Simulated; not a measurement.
# Fe2O2Cl2, PBE0: a self-consistent calculation at fixed positions

Program: an electronic-structure code (development build), plane waves with its own PAW datasets. The cell is a known structure type with other elements put in, at an estimated volume. It was generated, and needn't be a real material.

## Input

Lengths are in Å, energies in eV and positions fractional. Keys for the starting density, mixing and convergence are left out.

```yaml
crystal:
  lattice:
    - [3.536532, 0.0, 0.0]
    - [0.0, 3.526763, 0.0]
    - [0.0, 0.0, 7.49315]
  atoms:
    - { symbol: Fe, position: [0.0, 0.5, 0.07], spin: 4.0 }
    - { symbol: Fe, position: [0.5, 0.0, 0.93], spin: 4.0 }
    - { symbol: O, position: [0.0, 0.0, 0.94] }
    - { symbol: O, position: [0.5, 0.5, 0.06] }
    - { symbol: Cl, position: [0.0, 0.0, 0.3] }
    - { symbol: Cl, position: [0.5, 0.5, 0.7] }
kpoints:
  mp_grid: { grid: [5, 5, 3], shift: [0, 0, 0] }
magnetization:
  spin_polarized: true
scf:
  occupations: { method: fermi_dirac, width: 0.0154 }
hamiltonian:
  pseudopotentials: { kind: paw }
  xc: pbe0
basis:
  ecutwfc: 420
```

## Result

- Free energy: -12254.4815 eV per cell, -2042.4136 eV per atom (its zero depends on the PAW datasets)
- Energy extrapolated to zero smearing: -12254.4815 eV per cell
- Valence electrons: 58
- k-points at the start of the run: 18
- Spin: collinear
- Total spin moment of the cell: about 10.0 μB

Electrons near each atom are the smooth valence density's integral over a sphere (radii in Å: Fe 1.40, O 0.95, Cl 1.28). The spheres may overlap, only waves up to 11 Å⁻¹ are summed, and the values aren't ionic charges. The spin moments are the program's own, from other spheres that don't overlap.

| Atom | Electrons | Spin moment, μB |
|---|---|---|
| Fe 1 | 16.57 | 3.73 |
| Fe 2 | 16.57 | 3.73 |
| O 3 | 5.98 | 0.43 |
| O 4 | 5.98 | 0.43 |
| Cl 5 | 6.24 | 0.26 |
| Cl 6 | 6.24 | 0.26 |

Long-wave Fourier components of the smooth valence density, as its integral over the cell times exp(-iG·r), in electrons:

| h k l | d, Å | Re | Im |
|---|---|---|---|
| 0 0 1 | 7.493 | 33.5 | 0.00 |
| 0 0 2 | 3.747 | 15.7 | 0.00 |
| 1 0 1 | 3.198 | 0.00 | -13.6 |
| 1 0 -1 | 3.198 | 0.00 | 13.6 |
| 0 1 1 | 3.191 | 0.00 | 5.93 |
| 0 1 -1 | 3.191 | 0.00 | -5.93 |
| 1 0 2 | 2.572 | 0.00 | -7.17 |
| 1 0 -2 | 2.572 | 0.00 | 7.17 |
| 0 1 2 | 2.568 | 0.00 | 24.3 |
| 0 1 -2 | 2.568 | 0.00 | -24.3 |
| 0 0 3 | 2.498 | 12.4 | 0.00 |
| 1 1 0 | 2.497 | -6.88 | 0.00 |
| 1 -1 0 | 2.497 | -6.88 | 0.00 |
| 1 1 1 | 2.369 | -11.7 | 0.00 |

This state isn't known to be the ground state. A hybrid can settle in a wrong state on a partly filled d or f shell, so these values are doubtful.
